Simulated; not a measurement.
# F6NaZn2Ni, PBEsol +U: a self-consistent calculation at fixed positions

Program: an electronic-structure code (development build), plane waves with its own PAW datasets. The cell is a known structure type with other elements put in, then strained and with its atoms displaced. It was generated, and needn't be a real material.

## Input

Lengths are in Å, energies in eV and positions fractional. Keys for the starting density, mixing and convergence are left out.

```yaml
crystal:
  lattice:
    - [-0.001728, 4.02863, 3.995574]
    - [4.061062, -0.001736, 3.995582]
    - [4.057971, 4.025547, 0.001355]
  symmetry: { detect: false, time_reversal: true }
  atoms:
    - { symbol: F, position: [0.753674, 0.286275, 0.181193] }
    - { symbol: F, position: [0.249581, 0.779734, 0.23716] }
    - { symbol: F, position: [0.269819, 0.755215, 0.727856] }
    - { symbol: F, position: [0.790154, 0.228792, 0.74204] }
    - { symbol: F, position: [0.223557, 0.245668, 0.752234] }
    - { symbol: F, position: [0.787887, 0.765268, 0.217284] }
    - { symbol: Na, position: [0.452418, 0.519558, 0.521671] }
    - { symbol: Zn, position: [0.241236, 0.249742, 0.277035] }
    - { symbol: Zn, position: [0.72992, 0.743294, 0.760435] }
    - { symbol: Ni, position: [0.996022, 0.050187, 0.98861], spin: 2.0 }
kpoints:
  mp_grid: { grid: [4, 4, 4], shift: [0.0, 0.0, 0.0] }
magnetization:
  spin_polarized: true
scf:
  occupations: { method: fermi_dirac, width: 0.0364 }
  lower_state_search: "off"
hamiltonian:
  pseudopotentials: { kind: paw }
  xc: pbesol
  hubbard:
    projectors: all-electron-ortho-atomic
    sites:
      - { l: p, u_eff: 0.0, site: 0 }
      - { l: p, u_eff: 0.0, site: 1 }
      - { l: p, u_eff: 0.0, site: 2 }
      - { l: p, u_eff: 0.0, site: 3 }
      - { l: p, u_eff: 0.0, site: 4 }
      - { l: p, u_eff: 0.0, site: 5 }
      - { l: d, u_eff: 6.43, site: 9 }
    v: [{ species: [Ni, F], l: [d, p], v: 0.71, r_cut: 2.038 }]
basis:
  ecutwfc: 420
```

## Result

- Free energy: -18641.1298 eV per cell, -1864.1130 eV per atom (its zero depends on the PAW datasets)
- Energy extrapolated to zero smearing: -18641.1234 eV per cell
- Valence electrons: 93
- k-points at the start of the run: 36
- Spin: collinear
- Total spin moment of the cell: about 2.0 μB

Electrons near each atom are the smooth valence density's integral over a sphere (radii in Å: F 0.96, Na 1.40, Zn 1.40, Ni 1.38). The spheres may overlap, only waves up to 11 Å⁻¹ are summed, and the values aren't ionic charges. The spin moments are the program's own, from other spheres that don't overlap.

| Atom | Electrons | Spin moment, μB |
|---|---|---|
| F 1 | 6.72 | 0.05 |
| F 2 | 6.66 | 0.04 |
| F 3 | 6.66 | 0.02 |
| F 4 | 6.68 | 0.05 |
| F 5 | 6.79 | 0.05 |
| F 6 | 6.63 | 0.03 |
| Na 7 | 9.32 | 0.00 |
| Zn 8 | 10.41 | 0.01 |
| Zn 9 | 10.42 | 0.01 |
| Ni 10 | 18.98 | 1.59 |

Long-wave Fourier components of the smooth valence density, as its integral over the cell times exp(-iG·r), in electrons:

| h k l | d, Å | Re | Im |
|---|---|---|---|
| 1 0 0 | 4.652 | 11.0 | -2.21 |
| 0 1 0 | 4.652 | 8.34 | -3.71 |
| 1 1 1 | 4.650 | 12.6 | -3.44 |
| 0 0 1 | 4.648 | 10.2 | 2.94 |
| 0 1 1 | 4.060 | 15.4 | -4.40 |
| 1 0 1 | 4.028 | 15.4 | 7.17 |
| 1 1 0 | 3.995 | 15.4 | -8.63 |
| 1 -1 0 | 2.861 | 24.4 | 8.58 |
| 1 1 2 | 2.858 | 25.6 | -6.76 |
| 1 2 1 | 2.848 | 23.2 | -7.52 |
| 1 0 -1 | 2.847 | 25.3 | 8.59 |
| 2 1 1 | 2.837 | 25.1 | 3.42 |
| 0 1 -1 | 2.836 | 23.2 | -4.43 |
| 0 2 1 | 2.444 | 9.46 | -4.24 |

This state isn't known to be the ground state.
